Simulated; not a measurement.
# Lu2Si2Au2, r2SCAN: a self-consistent calculation at fixed positions

Program: an electronic-structure code (development build), plane waves with its own PAW datasets. The cell is strained, with displaced atoms. It was generated, and needn't be a real material.

## Input

Lengths are in Å, energies in eV and positions fractional. Keys for the starting density, mixing and convergence are left out.

```yaml
crystal:
  lattice:
    - [2.070542, 3.62695, 0.159657]
    - [-1.970433, 3.569151, 0.15093]
    - [0.014625, 0.300515, 6.997937]
  atoms:
    - { symbol: Lu, position: [0.982306, 0.011833, 0.980954] }
    - { symbol: Lu, position: [0.009474, 0.998285, 0.501813] }
    - { symbol: Si, position: [0.341109, 0.326852, 0.301488] }
    - { symbol: Si, position: [0.340227, 0.320409, 0.695335] }
    - { symbol: Au, position: [0.668333, 0.669469, 0.226519] }
    - { symbol: Au, position: [0.665217, 0.673335, 0.791431] }
kpoints:
  mp_grid: { grid: [5, 5, 3], shift: [0.5, 0.0, 0.0] }
magnetization:
  spin_polarized: false
scf:
  occupations: { method: gaussian, width: 0.0232 }
  lower_state_search: "off"
hamiltonian:
  pseudopotentials: { kind: paw }
  xc: r2scan
basis:
  ecutwfc: 500
```

## Result

- Free energy: -57096.1680 eV per cell, -9516.0280 eV per atom (its zero depends on the PAW datasets)
- Energy extrapolated to zero smearing: -57096.1676 eV per cell
- Valence electrons: 96
- k-points at the start of the run: 38
- Spin: not polarised

Electrons near each atom are the smooth valence density's integral over a sphere (radii in Å: Lu 1.40, Si 1.40, Au 1.40). The spheres may overlap, only waves up to 11 Å⁻¹ are summed, and the values aren't ionic charges.

| Atom | Electrons |
|---|---|
| Lu 1 | 23.11 |
| Lu 2 | 23.19 |
| Si 3 | 3.87 |
| Si 4 | 3.90 |
| Au 5 | 18.32 |
| Au 6 | 18.42 |

Long-wave Fourier components of the smooth valence density, as the integral over the cell of the density times exp(-iG·r), in electrons:

| h k l | d, Å | Re | Im |
|---|---|---|---|
| 0 0 1 | 6.979 | 4.70 | 2.58 |
| 1 1 0 | 3.587 | 21.9 | -20.3 |
| 1 0 0 | 3.563 | 22.4 | 21.4 |
| 0 0 2 | 3.489 | 10.3 | 6.71 |
| 0 1 0 | 3.479 | 23.3 | 19.2 |
| 1 1 1 | 3.308 | -2.69 | -1.22 |
| 1 0 1 | 3.232 | -2.12 | 10.5 |
| 0 1 1 | 3.164 | -1.84 | 6.42 |
| 1 0 -1 | 3.117 | -2.36 | 5.72 |
| 1 1 -1 | 3.084 | -1.96 | -5.72 |
| 0 1 -1 | 3.065 | -2.37 | 0.82 |
| 1 1 2 | 2.616 | 43.0 | 16.9 |
| 1 0 2 | 2.551 | 37.7 | -11.9 |
| 0 1 2 | 2.514 | 37.3 | -13.4 |

This state isn't known to be the ground state.
